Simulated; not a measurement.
# Ba2In4Ir2, a composed functional: a self-consistent calculation at fixed positions

Program: an electronic-structure code (development build), plane waves with its own PAW datasets. The cell is strained, with displaced atoms. It was generated, and needn't be a real material.

## Input

Lengths are in Å, energies in eV and positions fractional. Keys for the starting density, mixing and convergence are left out.

```yaml
crystal:
  lattice:
    - [4.311702, -0.006059, -0.065481]
    - [2.163719, -5.752519, -0.020744]
    - [0.119056, 0.016797, -8.143038]
  atoms:
    - { symbol: Ba, position: [0.072795, 0.855529, 0.735897] }
    - { symbol: Ba, position: [0.876731, 0.120288, 0.258545] }
    - { symbol: In, position: [0.358259, 0.289445, 0.951082] }
    - { symbol: In, position: [0.691141, 0.688358, 0.478106] }
    - { symbol: In, position: [0.59421, 0.676211, 0.039599] }
    - { symbol: In, position: [0.334202, 0.327725, 0.545131] }
    - { symbol: Ir, position: [0.777965, 0.424042, 0.749843] }
    - { symbol: Ir, position: [0.233065, 0.542041, 0.255198] }
kpoints:
  mp_grid: { grid: [3, 2, 1], shift: [0, 0, 0] }
magnetization:
  spin_polarized: false
scf:
  occupations: { method: fermi_dirac, width: 0.0395 }
hamiltonian:
  pseudopotentials: { kind: paw }
  xc:
    exchange: pbe
    correlation: pbe
    exx: { coeff: 0.321, omega: 0.242 }
basis:
  ecutwfc: 420
```

## Result

The hybrid ran on the mesh above. Its free energy and density were then corrected to a 5×3×3 mesh, by adding the change that a PBE run showed between the two meshes.

- Free energy: -58200.3565 eV per cell, -7275.0446 eV per atom (its zero depends on the PAW datasets)
- Valence electrons: 106
- k-points at the start of the run: 4
- Spin: not polarised

Electrons near each atom are the smooth valence density's integral over a sphere (radii in Å: Ba 1.40, In 1.40, Ir 1.40). The spheres may overlap, only waves up to 11 Å⁻¹ are summed, and the values aren't ionic charges.

| Atom | Electrons |
|---|---|
| Ba 1 | 7.45 |
| Ba 2 | 7.43 |
| In 3 | 11.50 |
| In 4 | 11.58 |
| In 5 | 11.52 |
| In 6 | 11.61 |
| Ir 7 | 16.07 |
| Ir 8 | 16.02 |

Long-wave Fourier components of the smooth valence density, as its integral over the cell times exp(-iG·r), in electrons:

| h k l | d, Å | Re | Im |
|---|---|---|---|
| 0 0 1 | 8.140 | -2.07 | 2.35 |
| 0 1 0 | 5.749 | -34.6 | -2.54 |
| 0 1 -1 | 4.705 | -8.33 | -1.52 |
| 0 1 1 | 4.687 | 11.2 | -1.70 |
| 0 0 2 | 4.070 | -3.05 | -1.12 |
| 1 1 0 | 4.040 | -2.89 | 2.54 |
| 1 0 0 | 4.032 | -9.86 | -0.17 |
| 1 1 1 | 3.658 | 17.9 | -4.10 |
| 1 0 1 | 3.656 | -17.2 | -1.26 |
| 1 1 -1 | 3.581 | -9.78 | -2.93 |
| 1 0 -1 | 3.572 | 6.13 | -3.15 |
| 0 1 -2 | 3.329 | 1.26 | 1.95 |
| 0 1 2 | 3.315 | 6.82 | 3.98 |
| 1 0 2 | 2.908 | -22.6 | 0.76 |

This state isn't known to be the ground state.
